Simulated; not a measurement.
# Rh2Nb2, r2SCAN: a self-consistent calculation at fixed positions

Program: an electronic-structure code (development build), plane waves with its own PAW datasets. The cell is disordered. It was generated, and needn't be a real material.

## Input

Lengths are in Å, energies in eV and positions fractional. Keys for the starting density, mixing and convergence are left out.

```yaml
crystal:
  lattice:
    - [4.040075, 0.211953, 0.326931]
    - [0.349502, 3.679893, 0.603778]
    - [-0.194932, -0.35212, 4.581336]
  atoms:
    - { symbol: Rh, position: [0.438998, 0.773426, 0.113873] }
    - { symbol: Rh, position: [0.953225, 0.743083, 0.719893] }
    - { symbol: Nb, position: [0.997451, 0.337184, 0.211127] }
    - { symbol: Nb, position: [0.513829, 0.322124, 0.639239] }
kpoints:
  mp_grid: { grid: [5, 5, 4], shift: [0.0, 0.0, 0.0] }
magnetization:
  spin_polarized: false
scf:
  occupations: { method: tetrahedron }
  lower_state_search: "off"
hamiltonian:
  pseudopotentials: { kind: paw }
  xc: r2scan
basis:
  ecutwfc: 500
```

## Result

- Free energy: -21958.0064 eV per cell, -5489.5016 eV per atom (its zero depends on the PAW datasets)
- Valence electrons: 60
- k-points at the start of the run: 51
- Spin: not polarised

Electrons near each atom are the smooth valence density's integral over a sphere (radii in Å: Rh 1.40, Nb 1.40). The spheres may overlap, only waves up to 11 Å⁻¹ are summed, and the values aren't ionic charges.

| Atom | Electrons |
|---|---|
| Rh 1 | 16.47 |
| Rh 2 | 16.50 |
| Nb 3 | 11.41 |
| Nb 4 | 11.39 |

Long-wave Fourier components of the smooth valence density, as its integral over the cell times exp(-iG·r), in electrons:

| h k l | d, Å | Re | Im |
|---|---|---|---|
| 0 0 1 | 4.583 | 3.99 | 2.55 |
| 1 0 0 | 4.007 | 0.42 | -0.18 |
| 0 1 0 | 3.688 | -6.70 | 10.3 |
| 1 0 1 | 3.050 | -9.69 | 0.89 |
| 0 1 1 | 2.988 | -2.14 | 8.14 |
| 1 0 -1 | 2.985 | 2.52 | -8.95 |
| 1 1 0 | 2.951 | -1.00 | -0.35 |
| 0 1 -1 | 2.771 | 6.31 | 8.18 |
| 1 1 1 | 2.574 | -23.1 | -12.1 |
| 1 -1 0 | 2.526 | -3.32 | -1.45 |
| 1 1 -1 | 2.398 | 20.5 | -11.9 |
| 0 0 2 | 2.291 | -11.3 | -17.7 |
| 1 -1 -1 | 2.249 | -23.8 | 2.07 |
| 1 -1 1 | 2.176 | 13.3 | 17.4 |

This state isn't known to be the ground state.
